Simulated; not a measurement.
# HgB4F6, a composed functional: a self-consistent calculation at fixed positions

Program: an electronic-structure code (development build), plane waves with its own PAW datasets. The cell is a known structure type with other elements put in, at an estimated volume. It was generated, and needn't be a real material.

## Input

Lengths are in Å, energies in eV and positions fractional. Keys for the starting density, mixing and convergence are left out.

```yaml
crystal:
  lattice:
    - [4.895235, 0.0, 0.0]
    - [-1.670731, 5.410628, 0.0]
    - [-2.089483, -2.307991, 5.494912]
  atoms:
    - { symbol: Hg, position: [0.0, 0.0, 0.0] }
    - { symbol: B, position: [0.211, 0.131, 0.8091] }
    - { symbol: B, position: [0.789, 0.869, 0.1909] }
    - { symbol: F, position: [0.3881, 0.0127, 0.7443] }
    - { symbol: F, position: [0.6119, 0.9873, 0.2557] }
    - { symbol: B, position: [0.192, 0.324, 0.7372] }
    - { symbol: B, position: [0.808, 0.676, 0.2628] }
    - { symbol: F, position: [0.3306, 0.4104, 0.617] }
    - { symbol: F, position: [0.6694, 0.5896, 0.383] }
    - { symbol: F, position: [0.028, 0.4587, 0.7829] }
    - { symbol: F, position: [0.972, 0.5413, 0.2171] }
kpoints:
  mp_grid: { grid: [4, 4, 4], shift: [0.0, 0.5, 0.0] }
magnetization:
  spin_polarized: false
scf:
  occupations: { method: fermi_dirac }
  lower_state_search: "off"
hamiltonian:
  pseudopotentials: { kind: paw }
  xc:
    exchange: { pbe: { weight: 1.0, kappa: 0.452, mu: 0.1242 } }
    correlation: { pbe: { weight: 1.0, beta: 0.0526 } }
basis:
  ecutwfc: 420
```

## Result

- Free energy: -19051.1121 eV per cell, -1731.9193 eV per atom (its zero depends on the PAW datasets)
- Energy extrapolated to zero smearing: -19051.0195 eV per cell
- Valence electrons: 74
- k-points at the start of the run: 32
- Spin: not polarised

Electrons near each atom are the smooth valence density's integral over a sphere (radii in Å: Hg 1.40, B 1.15, F 0.96). The spheres may overlap, only waves up to 11 Å⁻¹ are summed, and the values aren't ionic charges.

| Atom | Electrons |
|---|---|
| Hg 1 | 18.99 |
| B 2 | 4.67 |
| B 3 | 4.67 |
| F 4 | 6.79 |
| F 5 | 6.79 |
| B 6 | 6.23 |
| B 7 | 6.23 |
| F 8 | 6.87 |
| F 9 | 6.87 |
| F 10 | 6.84 |
| F 11 | 6.84 |

Long-wave Fourier components of the smooth valence density, as its integral over the cell times exp(-iG·r), in electrons:

| h k l | d, Å | Re | Im |
|---|---|---|---|
| 0 0 1 | 5.495 | 11.0 | 0.00 |
| 0 1 0 | 4.989 | 7.18 | 0.00 |
| 0 1 -1 | 4.712 | 7.14 | 0.00 |
| 1 0 -1 | 4.395 | -1.18 | 0.00 |
| 1 0 0 | 4.205 | 14.6 | 0.00 |
| 1 -1 0 | 4.179 | 12.3 | 0.00 |
| 1 -1 -1 | 3.520 | 6.81 | 0.00 |
| 1 -1 1 | 3.162 | 3.78 | 0.00 |
| 0 1 1 | 3.138 | 30.5 | 0.00 |
| 1 1 -1 | 3.113 | 8.95 | 0.00 |
| 1 0 -2 | 2.972 | 16.5 | 0.00 |
| 0 1 -2 | 2.934 | 13.5 | 0.00 |
| 1 0 1 | 2.800 | 37.5 | 0.00 |
| 0 0 2 | 2.748 | -11.3 | 0.00 |

This state isn't known to be the ground state.
